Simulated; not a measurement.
# Au2Cr2S4, r2SCAN: a self-consistent calculation at fixed positions

Program: an electronic-structure code (development build), plane waves with its own PAW datasets. The cell matches entry 1510099 of the Crystallography Open Database, at 1.005 times its volume per atom.

## Input

Lengths are in Å, energies in eV and positions fractional. Keys for the starting density, mixing and convergence are left out.

```yaml
crystal:
  lattice:
    - [1.74385367, 1.00681096, 7.16543931]
    - [-3.48770735, 2.01362192, 14.33087862]
    - [0.0, -2.01363194, 7.16543931]
  atoms:
    - { symbol: Au, position: [0.8327, 0.4164, 0.8327] }
    - { symbol: Au, position: [0.8327, 0.9164, 0.8327] }
    - { symbol: Cr, position: [0.3333, 0.16665, 0.3333] }
    - { symbol: Cr, position: [0.3333, 0.66665, 0.3333] }
    - { symbol: S, position: [0.9403, 0.4702, 0.9403] }
    - { symbol: S, position: [0.9403, 0.9702, 0.9403] }
    - { symbol: S, position: [0.7253, 0.3627, 0.7253] }
    - { symbol: S, position: [0.7253, 0.8627, 0.7253] }
kpoints:
  mp_grid: { grid: [6, 3, 6], shift: [0.5, 0.0, 0.5] }
magnetization:
  spin_polarized: true
scf:
  occupations: { method: methfessel_paxton, width: 0.1975 }
hamiltonian:
  pseudopotentials: { kind: paw }
  xc: r2scan
basis:
  ecutwfc: 500
```

## Result

- Free energy: -36721.7193 eV per cell, -4590.2149 eV per atom (its zero depends on the PAW datasets)
- Energy extrapolated to zero smearing: -36721.7193 eV per cell
- Valence electrons: 90
- k-points at the start of the run: 33
- Spin: collinear
- Total spin moment of the cell: about 6.0 μB

Electrons near each atom are the smooth valence density's integral over a sphere (radii in Å: Au 1.40, Cr 1.40, S 1.32). The spheres may overlap, only waves up to 11 Å⁻¹ are summed, and the values aren't ionic charges. The spin moments are the program's own, from other spheres that don't overlap.

| Atom | Electrons | Spin moment, μB |
|---|---|---|
| Au 1 | 17.89 | 0.00 |
| Au 2 | 17.89 | 0.00 |
| Cr 3 | 13.50 | 2.71 |
| Cr 4 | 13.50 | 2.71 |
| S 5 | 5.58 | -0.04 |
| S 6 | 5.58 | -0.04 |
| S 7 | 5.60 | -0.04 |
| S 8 | 5.60 | -0.04 |

Long-wave Fourier components of the smooth valence density, as its integral over the cell times exp(-iG·r), in electrons:

| h k l | d, Å | Re | Im |
|---|---|---|---|
| 1 2 1 | 7.165 | 0.13 | -0.28 |
| 2 4 2 | 3.583 | 39.3 | 0.48 |
| 0 0 1 | 2.991 | 6.28 | 11.1 |
| 1 0 0 | 2.991 | 6.28 | 11.1 |
| 0 2 0 | 2.991 | 6.29 | 11.1 |
| 1 0 1 | 2.908 | -21.8 | 37.3 |
| 1 2 0 | 2.908 | -21.7 | 37.3 |
| 0 2 1 | 2.908 | -21.7 | 37.3 |
| 1 2 2 | 2.633 | -14.9 | -26.4 |
| 2 2 1 | 2.633 | -14.9 | -26.4 |
| 1 4 1 | 2.633 | -14.9 | -26.3 |
| 2 2 2 | 2.471 | -1.62 | 3.31 |
| 1 4 2 | 2.471 | -1.63 | 3.31 |
| 2 4 1 | 2.471 | -1.63 | 3.31 |

This state isn't known to be the ground state.
